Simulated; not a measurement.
# Ni2Sr2O6, r2SCAN +U: a self-consistent calculation at fixed positions

Program: an electronic-structure code (development build), plane waves with its own PAW datasets. The cell is a known structure type with other elements put in, at an estimated volume. It was generated, and needn't be a real material.

## Input

Lengths are in Å, energies in eV and positions fractional. Keys for the starting density, mixing and convergence are left out.

```yaml
crystal:
  lattice:
    - [4.034117, 4.034117, 0.0]
    - [4.034117, -4.034117, 0.0]
    - [0.0, 0.0, 4.034117]
  atoms:
    - { symbol: Ni, position: [0.0, 0.0, 0.0] }
    - { symbol: Ni, position: [0.5, 0.5, 0.0] }
    - { symbol: Sr, position: [0.0, 0.5, 0.5] }
    - { symbol: Sr, position: [0.5, 0.0, 0.5] }
    - { symbol: O, position: [0.25, 0.25, 0.0] }
    - { symbol: O, position: [0.75, 0.75, 0.0] }
    - { symbol: O, position: [0.25, 0.75, 0.0] }
    - { symbol: O, position: [0.75, 0.25, 0.0] }
    - { symbol: O, position: [0.0, 0.0, 0.5] }
    - { symbol: O, position: [0.5, 0.5, 0.5] }
kpoints:
  mp_grid: { grid: [3, 3, 5], shift: [0.5, 0.5, 0.5] }
magnetization:
  spin_polarized: true
scf:
  occupations: { method: fermi_dirac }
hamiltonian:
  pseudopotentials: { kind: paw }
  xc: r2scan
  hubbard:
    projectors: all-electron-ortho-atomic
    sites: [{ species: Ni, l: d, u_eff: 3.36 }]
    double_counting: amf
basis:
  ecutwfc: 500
```

## Result

- Free energy: -22215.4960 eV per cell, -2221.5496 eV per atom (its zero depends on the PAW datasets)
- Energy extrapolated to zero smearing: -22215.4068 eV per cell
- Valence electrons: 92
- k-points at the start of the run: 9
- Spin: collinear
- Total spin moment of the cell: about 0.0 μB

Electrons near each atom are the smooth valence density's integral over a sphere (radii in Å: Ni 1.38, Sr 1.40, O 0.95). The spheres may overlap, only waves up to 11 Å⁻¹ are summed, and the values aren't ionic charges. The spin moments are the program's own, from other spheres that don't overlap.

| Atom | Electrons | Spin moment, μB |
|---|---|---|
| Ni 1 | 17.68 | 1.31 |
| Ni 2 | 17.68 | 1.31 |
| Sr 3 | 7.91 | 0.01 |
| Sr 4 | 7.91 | 0.01 |
| O 5 | 5.57 | -0.45 |
| O 6 | 5.57 | -0.45 |
| O 7 | 5.57 | -0.45 |
| O 8 | 5.57 | -0.45 |
| O 9 | 5.58 | -0.43 |
| O 10 | 5.58 | -0.43 |

Long-wave Fourier components of the smooth valence density, as its integral over the cell times exp(-iG·r), in electrons:

| h k l | d, Å | Re | Im |
|---|---|---|---|
| 0 0 1 | 4.034 | 27.8 | 0.00 |
| 1 1 0 | 4.034 | 27.8 | 0.00 |
| 1 -1 0 | 4.034 | 27.8 | 0.00 |
| 0 2 0 | 2.853 | 26.0 | 0.00 |
| 1 1 1 | 2.853 | 26.0 | 0.00 |
| 1 1 -1 | 2.853 | 26.0 | 0.00 |
| 1 -1 1 | 2.853 | 26.0 | 0.00 |
| 1 -1 -1 | 2.853 | 26.0 | 0.00 |
| 2 0 0 | 2.853 | 26.0 | 0.00 |
| 0 2 1 | 2.329 | -4.79 | 0.00 |
| 0 2 -1 | 2.329 | -4.79 | 0.00 |
| 2 0 1 | 2.329 | -4.79 | 0.00 |
| 2 0 -1 | 2.329 | -4.79 | 0.00 |
| 0 0 2 | 2.017 | 43.7 | 0.00 |

This state isn't known to be the ground state.
